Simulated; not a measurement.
# S4Li2Nb2, a composed functional: a self-consistent calculation at fixed positions

Program: an electronic-structure code (development build), plane waves with its own PAW datasets. The cell is strained, with displaced atoms. It was generated, and needn't be a real material.

## Input

Lengths are in Å, energies in eV and positions fractional. Keys for the starting density, mixing and convergence are left out.

```yaml
crystal:
  lattice:
    - [1.685937, 2.842209, -0.011592]
    - [-1.673983, 2.835308, -0.066291]
    - [0.211833, -0.174141, 12.681212]
  atoms:
    - { symbol: S, position: [0.305003, 0.41223, 0.116182] }
    - { symbol: S, position: [0.692477, 0.656624, 0.630641] }
    - { symbol: S, position: [0.331251, 0.314878, 0.348975] }
    - { symbol: S, position: [0.670507, 0.58708, 0.850035] }
    - { symbol: Li, position: [0.919474, 0.037514, 0.023866] }
    - { symbol: Li, position: [0.978573, 0.983166, 0.511769] }
    - { symbol: Nb, position: [0.001275, 0.035816, 0.254052] }
    - { symbol: Nb, position: [0.991293, 0.962518, 0.732792] }
kpoints:
  mp_grid: { grid: [4, 4, 1], shift: [0, 0, 0] }
magnetization:
  spin_polarized: false
scf:
  occupations: { method: fermi_dirac }
hamiltonian:
  pseudopotentials: { kind: paw }
  xc: { exchange: pbesol, correlation: pbesol, exx: { coeff: 0.281 } }
basis:
  ecutwfc: 420
```

## Result

The hybrid ran on the mesh above. Its free energy and density were then corrected to a 6×6×2 mesh, by adding the change that a PBEsol run showed between the two meshes.

- Free energy: -13011.6496 eV per cell, -1626.4562 eV per atom (its zero depends on the PAW datasets)
- Valence electrons: 56
- k-points at the start of the run: 10
- Spin: not polarised

Electrons near each atom are the smooth valence density's integral over a sphere (radii in Å: S 1.32, Li 1.40, Nb 1.40). The spheres may overlap, only waves up to 11 Å⁻¹ are summed, and the values aren't ionic charges.

| Atom | Electrons |
|---|---|
| S 1 | 5.57 |
| S 2 | 5.97 |
| S 3 | 6.02 |
| S 4 | 5.62 |
| Li 5 | 3.26 |
| Li 6 | 2.92 |
| Nb 7 | 11.89 |
| Nb 8 | 12.00 |

Long-wave Fourier components of the smooth valence density, as the integral over the cell of the density times exp(-iG·r), in electrons:

| h k l | d, Å | Re | Im |
|---|---|---|---|
| 0 0 1 | 12.672 | -1.27 | 0.08 |
| 0 0 2 | 6.336 | -19.7 | -3.42 |
| 0 0 3 | 4.224 | 4.24 | -0.73 |
| 0 0 4 | 3.168 | 6.65 | -3.16 |
| 1 0 0 | 2.897 | 12.3 | 1.47 |
| 0 1 0 | 2.884 | 9.60 | -0.37 |
| 0 1 -1 | 2.838 | 5.89 | -0.40 |
| 1 1 0 | 2.838 | 12.3 | 1.17 |
| 1 0 1 | 2.833 | -7.92 | -0.34 |
| 1 0 -1 | 2.815 | 5.62 | -0.01 |
| 0 1 1 | 2.787 | -9.94 | -1.66 |
| 1 1 -1 | 2.786 | -2.53 | 0.30 |
| 1 1 1 | 2.753 | 3.42 | 0.58 |
| 0 1 -2 | 2.668 | -9.07 | 1.06 |

This state isn't known to be the ground state.
